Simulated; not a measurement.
# BeSe4Cu2Zn, PBE +U: a self-consistent calculation at fixed positions

Program: an electronic-structure code (development build), plane waves with its own PAW datasets. The cell is a known structure type with other elements put in, then strained and with its atoms displaced. It was generated, and needn't be a real material.

## Input

Lengths are in Å, energies in eV and positions fractional. Keys for the starting density, mixing and convergence are left out.

```yaml
crystal:
  lattice:
    - [0.024165, 5.659721, 0.093407]
    - [5.537812, 0.024165, -0.211235]
    - [2.991507, 2.748853, -5.496828]
  atoms:
    - { symbol: Be, position: [0.499769, 0.505128, 0.998662] }
    - { symbol: Se, position: [0.634011, 0.628858, 0.255828] }
    - { symbol: Se, position: [0.384261, 0.900578, 0.727275] }
    - { symbol: Se, position: [0.118068, 0.123408, 0.250122] }
    - { symbol: Se, position: [0.886752, 0.372263, 0.744408] }
    - { symbol: Cu, position: [0.760712, 0.255003, 0.490929] }
    - { symbol: Cu, position: [0.247685, 0.741837, 0.497357] }
    - { symbol: Zn, position: [0.995976, 0.996457, 0.006987] }
kpoints:
  mp_grid: { grid: [4, 4, 4], shift: [0.0, 0.0, 0.5] }
magnetization:
  spin_polarized: true
  magnetic_field: 22.49
scf:
  occupations: { method: gaussian, width: 0.0641 }
hamiltonian:
  pseudopotentials: { kind: paw }
  xc: pbe
  hubbard:
    projectors: all-electron-ortho-atomic
    sites: [{ species: Cu, l: d, u_eff: 4.42 }]
basis:
  ecutwfc: 420
```

## Result

- Free energy: -38539.4081 eV per cell, -4817.4260 eV per atom (its zero depends on the PAW datasets)
- Energy extrapolated to zero smearing: -38539.4003 eV per cell
- Valence electrons: 116
- k-points at the start of the run: 32
- Spin: collinear, with every site's spin moment under 0.01 μB

Electrons near each atom are the smooth valence density's integral over a sphere (radii in Å: Be 1.31, Se 1.40, Cu 1.40, Zn 1.40). The spheres may overlap, only waves up to 11 Å⁻¹ are summed, and the values aren't ionic charges.

| Atom | Electrons |
|---|---|
| Be 1 | 1.47 |
| Se 2 | 15.13 |
| Se 3 | 15.05 |
| Se 4 | 15.09 |
| Se 5 | 15.10 |
| Cu 6 | 18.77 |
| Cu 7 | 18.70 |
| Zn 8 | 11.55 |

Long-wave Fourier components of the smooth valence density, as its integral over the cell times exp(-iG·r), in electrons:

| h k l | d, Å | Re | Im |
|---|---|---|---|
| 0 0 1 | 5.424 | -25.8 | -1.85 |
| 1 0 0 | 5.088 | 11.7 | 1.02 |
| 0 1 1 | 5.084 | 11.2 | -0.17 |
| 1 0 1 | 4.947 | 10.8 | -0.34 |
| 0 1 0 | 4.777 | 9.54 | -1.24 |
| 1 1 1 | 3.974 | -21.8 | -1.05 |
| 1 -1 0 | 3.932 | -21.7 | 1.11 |
| 1 -1 -1 | 3.309 | 41.1 | 44.2 |
| 1 1 2 | 3.255 | 39.6 | 46.9 |
| 1 1 0 | 3.159 | 35.4 | -44.6 |
| 0 1 2 | 3.138 | 7.50 | -1.61 |
| 1 0 -1 | 3.095 | 6.53 | 1.80 |
| 1 -1 1 | 3.071 | 40.1 | -44.0 |
| 1 0 2 | 3.001 | 4.62 | -0.25 |

This state isn't known to be the ground state.
